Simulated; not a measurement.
# I4Sn, PBE with spin-orbit coupling: a self-consistent calculation at fixed positions

Program: an electronic-structure code (development build), plane waves with its own PAW datasets. The cell is a crystal's, with a point defect. It was generated, and needn't be a real material.

## Input

Lengths are in Å, energies in eV and positions fractional. Keys for the starting density, mixing and convergence are left out.

```yaml
crystal:
  lattice:
    - [6.152351, -0.034154, -0.016582]
    - [-0.034154, 6.192579, -0.001042]
    - [-0.016582, -0.001042, 6.130298]
  atoms:
    - { symbol: I, position: [0.99928, 0.997661, 0.01784] }
    - { symbol: I, position: [0.268915, 0.277586, 0.259443] }
    - { symbol: I, position: [0.753618, 0.700588, 0.273247] }
    - { symbol: Sn, position: [0.237286, 0.764023, 0.770016] }
    - { symbol: I, position: [0.748281, 0.269784, 0.736596] }
kpoints:
  mp_grid: { grid: [3, 3, 3], shift: [0.5, 0.5, 0.0] }
magnetization:
  noncollinear: true
  spin_orbit: true
scf:
  occupations: { method: fermi_dirac }
hamiltonian:
  pseudopotentials: { kind: paw_fr }
  xc: pbe
basis:
  ecutwfc: 420
```

## Result

- Free energy: -36087.4969 eV per cell, -7217.4994 eV per atom (its zero depends on the PAW datasets)
- Energy extrapolated to zero smearing: -36087.4087 eV per cell
- Valence electrons: 82
- k-points at the start of the run: 14
- Spin: spinor wavefunctions, with every site's spin moment under 0.01 μB

Electrons near each atom are the smooth valence density's integral over a sphere (radii in Å: I 1.40, Sn 1.40). The spheres may overlap, only waves up to 11 Å⁻¹ are summed, and the values aren't ionic charges.

| Atom | Electrons |
|---|---|
| I 1 | 15.16 |
| I 2 | 15.05 |
| I 3 | 15.03 |
| Sn 4 | 12.06 |
| I 5 | 15.04 |

Long-wave Fourier components of the smooth valence density, as its integral over the cell times exp(-iG·r), in electrons:

| h k l | d, Å | Re | Im |
|---|---|---|---|
| 0 1 0 | 6.192 | 6.72 | -3.20 |
| 1 0 0 | 6.152 | 13.9 | 3.21 |
| 0 0 1 | 6.130 | 11.7 | -4.57 |
| 1 -1 0 | 4.389 | 15.0 | -7.20 |
| 0 1 -1 | 4.357 | 11.5 | -2.49 |
| 0 1 1 | 4.356 | 15.8 | 5.57 |
| 1 0 -1 | 4.354 | 15.6 | -4.00 |
| 1 1 0 | 4.340 | 11.1 | -1.23 |
| 1 0 1 | 4.331 | 10.0 | -2.95 |
| 1 -1 -1 | 3.575 | 9.00 | 44.0 |
| 1 -1 1 | 3.562 | 8.90 | -43.7 |
| 1 1 -1 | 3.549 | 12.4 | -40.7 |
| 1 1 1 | 3.535 | 15.3 | 41.7 |
| 0 2 0 | 3.096 | -26.1 | 1.85 |

This state isn't known to be the ground state.
